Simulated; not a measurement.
# Ti2O2, PBEsol +U: a self-consistent calculation at fixed positions

Program: an electronic-structure code (development build), plane waves with its own PAW datasets. The cell is a known structure type with other elements put in, at an estimated volume. It was generated, and needn't be a real material.

## Input

Lengths are in Å, energies in eV and positions fractional. Keys for the starting density, mixing and convergence are left out.

```yaml
crystal:
  lattice:
    - [4.48533458, 2.24266729, 2.24266729]
    - [2.24266729, 4.48533458, 2.24266729]
    - [2.24266729, 2.24266729, 4.48533458]
  symmetry: { detect: false, time_reversal: true }
  atoms:
    - { symbol: Ti, position: [0.0, 0.0, 0.0], spin: 2.0 }
    - { symbol: Ti, position: [0.5, 0.5, 0.5], spin: -2.0 }
    - { symbol: O, position: [0.25, 0.25, 0.25] }
    - { symbol: O, position: [0.75, 0.75, 0.75] }
kpoints:
  mp_grid: { grid: [7, 7, 7], shift: [0.0, 0.0, 0.0] }
magnetization:
  spin_polarized: true
scf:
  occupations: { method: fermi_dirac, width: 0.0192 }
hamiltonian:
  pseudopotentials: { kind: paw }
  xc: pbesol
  hubbard:
    projectors: all-electron-ortho-atomic
    sites: [{ species: Ti, l: d, u_eff: 2.09 }]
basis:
  ecutwfc: 420
```

## Result

- Free energy: -6070.0030 eV per cell, -1517.5008 eV per atom (its zero depends on the PAW datasets)
- Energy extrapolated to zero smearing: -6070.0028 eV per cell
- Valence electrons: 36
- k-points at the start of the run: 172
- Spin: collinear
- Total spin moment of the cell: about 0.0 μB

Electrons near each atom are the smooth valence density's integral over a sphere (radii in Å: Ti 1.40, O 0.95). The spheres may overlap, only waves up to 11 Å⁻¹ are summed, and the values aren't ionic charges. The spin moments are the program's own, from other spheres that don't overlap.

| Atom | Electrons | Spin moment, μB |
|---|---|---|
| Ti 1 | 11.00 | 1.23 |
| Ti 2 | 11.00 | -1.23 |
| O 3 | 5.69 | 0.00 |
| O 4 | 5.69 | 0.00 |

Long-wave Fourier components of the smooth valence density, as its integral over the cell times exp(-iG·r), in electrons:

| h k l | d, Å | Re | Im |
|---|---|---|---|
| 0 0 1 | 2.705 | -0.05 | 0.00 |
| 0 1 0 | 2.705 | 0.05 | 0.00 |
| 0 1 1 | 2.590 | 4.93 | 0.00 |
| 1 0 1 | 2.590 | 5.01 | 0.00 |
| 1 1 0 | 2.590 | 5.01 | 0.00 |
| 2 2 2 | 2.590 | 4.94 | 0.00 |
| 1 2 1 | 2.243 | 18.2 | 0.00 |
| 2 1 1 | 2.243 | 18.2 | 0.00 |
| 1 1 2 | 2.243 | 18.2 | 0.00 |
| 2 1 2 | 2.058 | 0.14 | 0.00 |
| 2 2 1 | 2.058 | -0.15 | 0.00 |
| 2 3 2 | 1.726 | -0.09 | 0.00 |
| 2 2 3 | 1.726 | 0.09 | 0.00 |
| 1 0 -1 | 1.586 | 10.8 | 0.00 |

This state isn't known to be the ground state.
